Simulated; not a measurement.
# Li4Al4O8, PBEsol: a self-consistent calculation at fixed positions

Program: an electronic-structure code (development build), plane waves with its own PAW datasets. The cell matches entry 4002660 of the Crystallography Open Database, at 0.987 times its volume per atom.

## Input

Lengths are in Å, energies in eV and positions fractional. Keys for the starting density, mixing and convergence are left out.

```yaml
crystal:
  lattice:
    - [5.20160158, 0.0, 0.0]
    - [0.0, 5.20160158, 0.0]
    - [0.0, 0.0, 6.37487871]
  atoms:
    - { symbol: Li, position: [0.7959, 0.7959, 0.0] }
    - { symbol: Li, position: [0.7041, 0.2959, 0.25] }
    - { symbol: Li, position: [0.2041, 0.2041, 0.5] }
    - { symbol: Li, position: [0.2959, 0.7041, 0.75] }
    - { symbol: Al, position: [0.1839, 0.1839, 0.0] }
    - { symbol: Al, position: [0.3161, 0.6839, 0.25] }
    - { symbol: Al, position: [0.8161, 0.8161, 0.5] }
    - { symbol: Al, position: [0.6839, 0.3161, 0.75] }
    - { symbol: O, position: [0.3421, 0.2847, 0.7767] }
    - { symbol: O, position: [0.2153, 0.8421, 0.0267] }
    - { symbol: O, position: [0.6579, 0.7153, 0.2767] }
    - { symbol: O, position: [0.7847, 0.1579, 0.5267] }
    - { symbol: O, position: [0.8421, 0.2153, 0.9733] }
    - { symbol: O, position: [0.7153, 0.6579, 0.7233] }
    - { symbol: O, position: [0.1579, 0.7847, 0.4733] }
    - { symbol: O, position: [0.2847, 0.3421, 0.2233] }
kpoints:
  mp_grid: { grid: [4, 4, 3], shift: [0.0, 0.0, 0.5] }
magnetization:
  spin_polarized: false
scf:
  occupations: { method: fermi_dirac }
  lower_state_search: "off"
hamiltonian:
  pseudopotentials: { kind: paw }
  xc: pbesol
basis:
  ecutwfc: 420
```

## Result

- Free energy: -7420.1458 eV per cell, -463.7591 eV per atom (its zero depends on the PAW datasets)
- Energy extrapolated to zero smearing: -7420.1458 eV per cell
- Valence electrons: 72
- k-points at the start of the run: 12
- Spin: not polarised

Electrons near each atom are the smooth valence density's integral over a sphere (radii in Å: Li 1.40, Al 1.40, O 0.95). The spheres may overlap, only waves up to 11 Å⁻¹ are summed, and the values aren't ionic charges.

| Atom | Electrons |
|---|---|
| Li 1 | 3.29 |
| Li 2 | 3.29 |
| Li 3 | 3.29 |
| Li 4 | 3.29 |
| Al 5 | 4.52 |
| Al 6 | 4.52 |
| Al 7 | 4.52 |
| Al 8 | 4.52 |
| O 9 | 5.83 |
| O 10 | 5.83 |
| O 11 | 5.83 |
| O 12 | 5.83 |
| O 13 | 5.83 |
| O 14 | 5.83 |
| O 15 | 5.83 |
| O 16 | 5.83 |

Long-wave Fourier components of the smooth valence density, as its integral over the cell times exp(-iG·r), in electrons:

| h k l | d, Å | Re | Im |
|---|---|---|---|
| 0 1 1 | 4.030 | 2.44 | -2.44 |
| 0 1 -1 | 4.030 | -2.44 | -2.44 |
| 1 0 1 | 4.030 | -2.44 | -2.44 |
| 1 0 -1 | 4.030 | 2.44 | -2.44 |
| 1 1 0 | 3.678 | 6.07 | 0.00 |
| 1 -1 0 | 3.678 | 6.07 | 0.00 |
| 1 1 1 | 3.186 | 0.00 | -3.07 |
| 1 1 -1 | 3.186 | 0.00 | -3.07 |
| 1 -1 1 | 3.186 | 3.07 | 0.00 |
| 1 -1 -1 | 3.186 | -3.07 | 0.00 |
| 0 1 2 | 2.718 | 14.9 | 0.00 |
| 0 1 -2 | 2.718 | 14.9 | 0.00 |
| 1 0 2 | 2.718 | 14.9 | 0.00 |
| 1 0 -2 | 2.718 | 14.9 | 0.00 |

This state isn't known to be the ground state.
